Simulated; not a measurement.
# DyRe3, PBEsol +U with spin-orbit coupling: a self-consistent calculation at fixed positions

Program: an electronic-structure code (development build), plane waves with its own PAW datasets. The cell is a known structure type with other elements put in, at an estimated volume. It was generated, and needn't be a real material.

## Input

Lengths are in Å, energies in eV and positions fractional. Keys for the starting density, mixing and convergence are left out.

```yaml
crystal:
  lattice:
    - [3.9896, 0.0, 0.0]
    - [0.0, 3.9896, 0.0]
    - [0.0, 0.0, 3.9896]
  atoms:
    - { symbol: Dy, position: [0.0, 0.0, 0.0] }
    - { symbol: Re, position: [0.0, 0.5, 0.5] }
    - { symbol: Re, position: [0.5, 0.0, 0.5] }
    - { symbol: Re, position: [0.5, 0.5, 0.0] }
kpoints:
  mp_grid: { grid: [5, 5, 5], shift: [0.0, 0.0, 0.0] }
magnetization:
  noncollinear: true
  spin_orbit: true
scf:
  occupations: { method: fermi_dirac }
hamiltonian:
  pseudopotentials: { kind: paw_fr }
  xc: pbesol
  hubbard:
    projectors: all-electron-ortho-atomic
    sites: [{ species: Re, l: d, u_eff: 5.96 }]
basis:
  ecutwfc: 420
```

## Result

- Free energy: -42774.3657 eV per cell, -10693.5914 eV per atom (its zero depends on the PAW datasets)
- Energy extrapolated to zero smearing: -42774.1261 eV per cell
- Valence electrons: 65
- k-points at the start of the run: 10
- Spin: spinor wavefunctions, with every site's spin moment under 0.01 μB

Electrons near each atom are the smooth valence density's integral over a sphere (radii in Å: Dy 1.40, Re 1.40). The spheres may overlap, only waves up to 11 Å⁻¹ are summed, and the values aren't ionic charges.

| Atom | Electrons |
|---|---|
| Dy 1 | 18.56 |
| Re 2 | 13.88 |
| Re 3 | 13.88 |
| Re 4 | 13.88 |

Eigenvalues of the Hubbard occupation matrices (spin and orbital together):

- Re 2 5d: 0.30 0.30 0.38 0.38 0.64 0.64 0.79 0.79 0.84 0.84
- Re 3 5d: 0.30 0.30 0.38 0.38 0.64 0.64 0.79 0.79 0.84 0.84
- Re 4 5d: 0.30 0.30 0.38 0.38 0.64 0.64 0.79 0.79 0.84 0.84

Long-wave Fourier components of the smooth valence density, as its integral over the cell times exp(-iG·r), in electrons:

| h k l | d, Å | Re | Im |
|---|---|---|---|
| 0 0 1 | 3.990 | 4.62 | 0.00 |
| 0 1 0 | 3.990 | 4.62 | 0.00 |
| 1 0 0 | 3.990 | 4.62 | 0.00 |
| 0 1 1 | 2.821 | 4.30 | 0.00 |
| 0 1 -1 | 2.821 | 4.30 | 0.00 |
| 1 0 1 | 2.821 | 4.30 | 0.00 |
| 1 0 -1 | 2.821 | 4.30 | 0.00 |
| 1 1 0 | 2.821 | 4.30 | 0.00 |
| 1 -1 0 | 2.821 | 4.30 | 0.00 |
| 1 1 1 | 2.303 | 27.5 | 0.00 |
| 1 1 -1 | 2.303 | 27.5 | 0.00 |
| 1 -1 1 | 2.303 | 27.5 | 0.00 |
| 1 -1 -1 | 2.303 | 27.5 | 0.00 |
| 0 0 2 | 1.995 | 21.9 | 0.00 |

A later search on this cell and these settings reached a lower state, so the state above isn't the ground state. An open f shell has many self-consistent states, and a run often ends in a higher one.
